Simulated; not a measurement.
# Au4Cl4, a composed functional: a self-consistent calculation at fixed positions

Program: an electronic-structure code (development build), plane waves with its own PAW datasets. The cell is a known structure type with other elements put in, then strained and with its atoms displaced. It was generated, and needn't be a real material.

## Input

Lengths are in Å, energies in eV and positions fractional. Keys for the starting density, mixing and convergence are left out.

```yaml
crystal:
  lattice:
    - [-3.3202, 3.325367, 4.589853]
    - [3.355539, -3.371495, 4.650962]
    - [3.385382, 3.436677, -4.624454]
  atoms:
    - { symbol: Au, position: [0.982384, 0.002633, 0.983018] }
    - { symbol: Au, position: [0.983512, 0.487725, 0.974549] }
    - { symbol: Au, position: [0.493466, 0.00605, 0.503379] }
    - { symbol: Au, position: [0.001133, 0.001535, 0.499782] }
    - { symbol: Cl, position: [0.436091, 0.195197, 0.24773] }
    - { symbol: Cl, position: [0.196057, 0.418236, 0.752567] }
    - { symbol: Cl, position: [0.563535, 0.820425, 0.747783] }
    - { symbol: Cl, position: [0.825065, 0.569784, 0.253884] }
kpoints:
  mp_grid: { grid: [4, 4, 4], shift: [0.0, 0.5, 0.5] }
magnetization:
  spin_polarized: false
scf:
  occupations: { method: cold, width: 0.184 }
  lower_state_search: "off"
hamiltonian:
  pseudopotentials: { kind: paw }
  xc:
    exchange: { pbe: { weight: 1.0, kappa: 1.084, mu: 0.2113 } }
    correlation: pbe
basis:
  ecutwfc: 420
```

## Result

- Free energy: -56891.6596 eV per cell, -7111.4574 eV per atom (its zero depends on the PAW datasets)
- Energy extrapolated to zero smearing: -56891.6596 eV per cell
- Valence electrons: 104
- k-points at the start of the run: 32
- Spin: not polarised

Electrons near each atom are the smooth valence density's integral over a sphere (radii in Å: Au 1.40, Cl 1.28). The spheres may overlap, only waves up to 11 Å⁻¹ are summed, and the values aren't ionic charges.

| Atom | Electrons |
|---|---|
| Au 1 | 17.73 |
| Au 2 | 17.73 |
| Au 3 | 17.69 |
| Au 4 | 17.78 |
| Cl 5 | 6.16 |
| Cl 6 | 6.26 |
| Cl 7 | 6.26 |
| Cl 8 | 6.22 |

Long-wave Fourier components of the smooth valence density, as the integral over the cell of the density times exp(-iG·r), in electrons:

| h k l | d, Å | Re | Im |
|---|---|---|---|
| 0 1 -1 | 5.483 | -27.1 | -1.17 |
| 0 1 0 | 5.466 | 26.7 | -2.90 |
| 1 0 0 | 5.430 | 26.2 | 2.36 |
| 1 0 -1 | 5.425 | 26.3 | 0.70 |
| 0 0 1 | 4.820 | -0.33 | 4.40 |
| 1 -1 0 | 4.728 | 0.74 | 0.28 |
| 1 1 -1 | 4.620 | -0.65 | 0.52 |
| 1 -1 1 | 3.380 | -16.0 | 1.76 |
| 1 -1 -1 | 3.370 | 15.8 | 2.85 |
| 1 1 -2 | 3.338 | 11.6 | -0.94 |
| 1 1 0 | 3.333 | -11.5 | -0.86 |
| 0 2 -1 | 3.325 | 11.7 | -0.88 |
| 2 0 -1 | 3.284 | -11.0 | 1.68 |
| 0 1 -2 | 2.897 | 25.9 | 0.70 |

This state isn't known to be the ground state.
